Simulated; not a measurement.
# SbTb, r2SCAN: a self-consistent calculation at fixed positions

Program: an electronic-structure code (development build), plane waves with its own PAW datasets. The cell is a crystal's, with a point defect. It was generated, and needn't be a real material.

## Input

Lengths are in Å, energies in eV and positions fractional. Keys for the starting density, mixing and convergence are left out.

```yaml
crystal:
  lattice:
    - [0.000882, 3.213245, 3.324844]
    - [2.915754, 0.209295, 3.116432]
    - [3.154928, 3.244008, -0.02988]
  atoms:
    - { symbol: Sb, position: [0.022027, 0.961331, 0.0566] }
    - { symbol: Tb, position: [0.553909, 0.337753, 0.534762] }
kpoints:
  mp_grid: { grid: [5, 5, 5], shift: [0.5, 0.5, 0.0] }
magnetization:
  spin_polarized: false
scf:
  occupations: { method: fermi_dirac }
  lower_state_search: standard
hamiltonian:
  pseudopotentials: { kind: paw }
  xc: r2scan
basis:
  ecutwfc: 500
```

## Result

- Free energy: -16452.2252 eV per cell, -8226.1126 eV per atom (its zero depends on the PAW datasets)
- Energy extrapolated to zero smearing: -16452.1874 eV per cell
- Valence electrons: 34
- k-points at the start of the run: 63
- Spin: not polarised

Electrons near each atom are the smooth valence density's integral over a sphere (radii in Å: Sb 1.40, Tb 1.40). The spheres may overlap, only waves up to 11 Å⁻¹ are summed, and the values aren't ionic charges.

| Atom | Electrons |
|---|---|
| Sb 1 | 13.37 |
| Tb 2 | 16.81 |

Long-wave Fourier components of the smooth valence density, as its integral over the cell times exp(-iG·r), in electrons:

| h k l | d, Å | Re | Im |
|---|---|---|---|
| 0 0 1 | 3.730 | -3.16 | -0.80 |
| 1 1 1 | 3.676 | -1.73 | -8.53 |
| 1 0 0 | 3.665 | -2.14 | 2.97 |
| 0 1 0 | 3.358 | 2.96 | -8.33 |
| 1 1 0 | 3.224 | 18.9 | 8.63 |
| 1 0 1 | 3.113 | 18.2 | -10.6 |
| 0 1 1 | 3.021 | 16.9 | 7.25 |
| 2 1 1 | 2.311 | 15.4 | -1.46 |
| 1 0 -1 | 2.297 | 15.6 | 0.41 |
| 1 1 2 | 2.261 | 14.1 | -1.65 |
| 0 1 -1 | 2.174 | 8.09 | 11.7 |
| 1 2 1 | 2.122 | 7.00 | 8.23 |
| 1 -1 0 | 2.085 | 7.37 | -10.2 |
| 2 1 0 | 1.989 | -1.53 | -2.72 |

This state isn't known to be the ground state.
